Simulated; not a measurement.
# Er2Cs2Se6Te2, PBE: a self-consistent calculation at fixed positions

Program: an electronic-structure code (development build), plane waves with its own PAW datasets. The cell is a known structure type with other elements put in, then strained and with its atoms displaced. It was generated, and needn't be a real material.

## Input

Lengths are in Å, energies in eV and positions fractional. Keys for the starting density, mixing and convergence are left out.

```yaml
crystal:
  lattice:
    - [4.29808, -0.024486, 0.013223]
    - [2.196078, -8.236293, -0.026801]
    - [-0.034875, -0.045875, -11.217176]
  atoms:
    - { symbol: Er, position: [0.980528, 0.034394, 0.996823] }
    - { symbol: Er, position: [0.988275, 0.013015, 0.503835] }
    - { symbol: Cs, position: [0.743707, 0.519965, 0.749025] }
    - { symbol: Cs, position: [0.292289, 0.483773, 0.273607] }
    - { symbol: Se, position: [0.261904, 0.253273, 0.939716] }
    - { symbol: Se, position: [0.705895, 0.710293, 0.459452] }
    - { symbol: Se, position: [0.64208, 0.754342, 0.065282] }
    - { symbol: Se, position: [0.403011, 0.225017, 0.548801] }
    - { symbol: Se, position: [0.11633, 0.876509, 0.765467] }
    - { symbol: Se, position: [0.936179, 0.087225, 0.248624] }
    - { symbol: Te, position: [0.493114, 0.106831, 0.723262] }
    - { symbol: Te, position: [0.557085, 0.907835, 0.23267] }
kpoints:
  mp_grid: { grid: [4, 3, 2], shift: [0.0, 0.0, 0.0] }
magnetization:
  spin_polarized: false
scf:
  occupations: { method: fermi_dirac }
  lower_state_search: "off"
hamiltonian:
  pseudopotentials: { kind: paw }
  xc: pbe
basis:
  ecutwfc: 420
```

## Result

- Free energy: -82294.8560 eV per cell, -6857.9047 eV per atom (its zero depends on the PAW datasets)
- Energy extrapolated to zero smearing: -82294.2674 eV per cell
- Valence electrons: 190
- k-points at the start of the run: 14
- Spin: not polarised

Electrons near each atom are the smooth valence density's integral over a sphere (radii in Å: Er 1.40, Cs 1.40, Se 1.40, Te 1.40). The spheres may overlap, only waves up to 11 Å⁻¹ are summed, and the values aren't ionic charges.

| Atom | Electrons |
|---|---|
| Er 1 | 20.04 |
| Er 2 | 19.99 |
| Cs 3 | 6.69 |
| Cs 4 | 6.70 |
| Se 5 | 15.09 |
| Se 6 | 14.91 |
| Se 7 | 15.18 |
| Se 8 | 15.44 |
| Se 9 | 14.98 |
| Se 10 | 15.17 |
| Te 11 | 14.32 |
| Te 12 | 14.28 |

Long-wave Fourier components of the smooth valence density, as its integral over the cell times exp(-iG·r), in electrons:

| h k l | d, Å | Re | Im |
|---|---|---|---|
| 0 0 1 | 11.217 | -1.69 | 1.23 |
| 0 1 0 | 8.223 | 71.4 | -4.44 |
| 0 1 1 | 6.658 | 18.8 | -0.44 |
| 0 1 -1 | 6.606 | -13.4 | 0.98 |
| 0 0 2 | 5.608 | 16.2 | -4.87 |
| 0 1 2 | 4.651 | 6.90 | -15.9 |
| 0 1 -2 | 4.616 | 2.27 | 1.60 |
| 1 1 0 | 4.170 | -3.81 | -2.60 |
| 1 0 0 | 4.147 | 8.47 | 5.75 |
| 0 2 0 | 4.112 | 5.79 | -18.5 |
| 1 1 -1 | 3.914 | 9.70 | -13.0 |
| 1 1 1 | 3.904 | -10.7 | -10.6 |
| 1 0 -1 | 3.900 | -15.6 | -6.05 |
| 1 0 1 | 3.879 | 29.5 | -7.07 |

This state isn't known to be the ground state.
